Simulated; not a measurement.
# Se4Nb2Na2, a composed functional: a self-consistent calculation at fixed positions

Program: an electronic-structure code (development build), plane waves with its own PAW datasets. The cell matches entry 1538426 of the Crystallography Open Database, at 1.027 times its volume per atom.

## Input

Lengths are in Å, energies in eV and positions fractional. Keys for the starting density, mixing and convergence are left out.

```yaml
crystal:
  lattice:
    - [1.753671, 3.037443, 0.0]
    - [-1.753671, 3.037443, 0.0]
    - [0.0, 0.0, 15.504552]
  atoms:
    - { symbol: Se, position: [0.3333, 0.3334, 0.141] }
    - { symbol: Se, position: [0.6666, 0.6667, 0.641] }
    - { symbol: Se, position: [0.3333, 0.3334, 0.359] }
    - { symbol: Se, position: [0.6667, 0.6667, 0.859] }
    - { symbol: Nb, position: [0.0, 0.0, 0.25] }
    - { symbol: Nb, position: [0.0, 0.0, 0.75] }
    - { symbol: Na, position: [0.0, 0.0, 0.0] }
    - { symbol: Na, position: [0.0, 0.0, 0.5] }
kpoints:
  mp_grid: { grid: [6, 6, 2], shift: [0.0, 0.0, 0.5] }
magnetization:
  spin_polarized: false
scf:
  occupations: { method: fermi_dirac, width: 0.0111 }
  lower_state_search: "off"
hamiltonian:
  pseudopotentials: { kind: paw }
  xc: { exchange: r2scan, correlation: pbe }
total_charge: -1
basis:
  ecutwfc: 500
```

## Result

- Free energy: -34012.2039 eV per cell, -4251.5255 eV per atom (its zero depends on the PAW datasets)
- Energy extrapolated to zero smearing: -34012.2037 eV per cell
- Valence electrons: 109
- k-points at the start of the run: 21
- Spin: not polarised

Electrons near each atom are the smooth valence density's integral over a sphere (radii in Å: Se 1.40, Nb 1.40, Na 1.40). The spheres may overlap, only waves up to 11 Å⁻¹ are summed, and the values aren't ionic charges.

| Atom | Electrons |
|---|---|
| Se 1 | 15.32 |
| Se 2 | 15.32 |
| Se 3 | 15.32 |
| Se 4 | 15.32 |
| Nb 5 | 11.39 |
| Nb 6 | 11.39 |
| Na 7 | 8.29 |
| Na 8 | 8.29 |

Long-wave Fourier components of the smooth valence density, as its integral over the cell times exp(-iG·r), in electrons:

| h k l | d, Å | Re | Im |
|---|---|---|---|
| 0 0 2 | 7.752 | -18.5 | 0.00 |
| 0 0 4 | 3.876 | -14.7 | 0.00 |
| 0 1 0 | 3.037 | 5.01 | 0.01 |
| 1 1 0 | 3.037 | 5.01 | 0.00 |
| 1 0 0 | 3.037 | 5.01 | 0.00 |
| 0 1 1 | 2.981 | -29.1 | 0.01 |
| 0 1 -1 | 2.981 | 29.1 | -0.01 |
| 1 1 1 | 2.981 | 29.1 | 0.00 |
| 1 1 -1 | 2.981 | -29.2 | 0.01 |
| 1 0 1 | 2.981 | -29.1 | 0.00 |
| 1 0 -1 | 2.981 | 29.2 | 0.01 |
| 0 1 2 | 2.828 | 4.56 | 0.00 |
| 0 1 -2 | 2.828 | 4.56 | 0.00 |
| 1 1 2 | 2.828 | 4.56 | -0.01 |

This state isn't known to be the ground state.
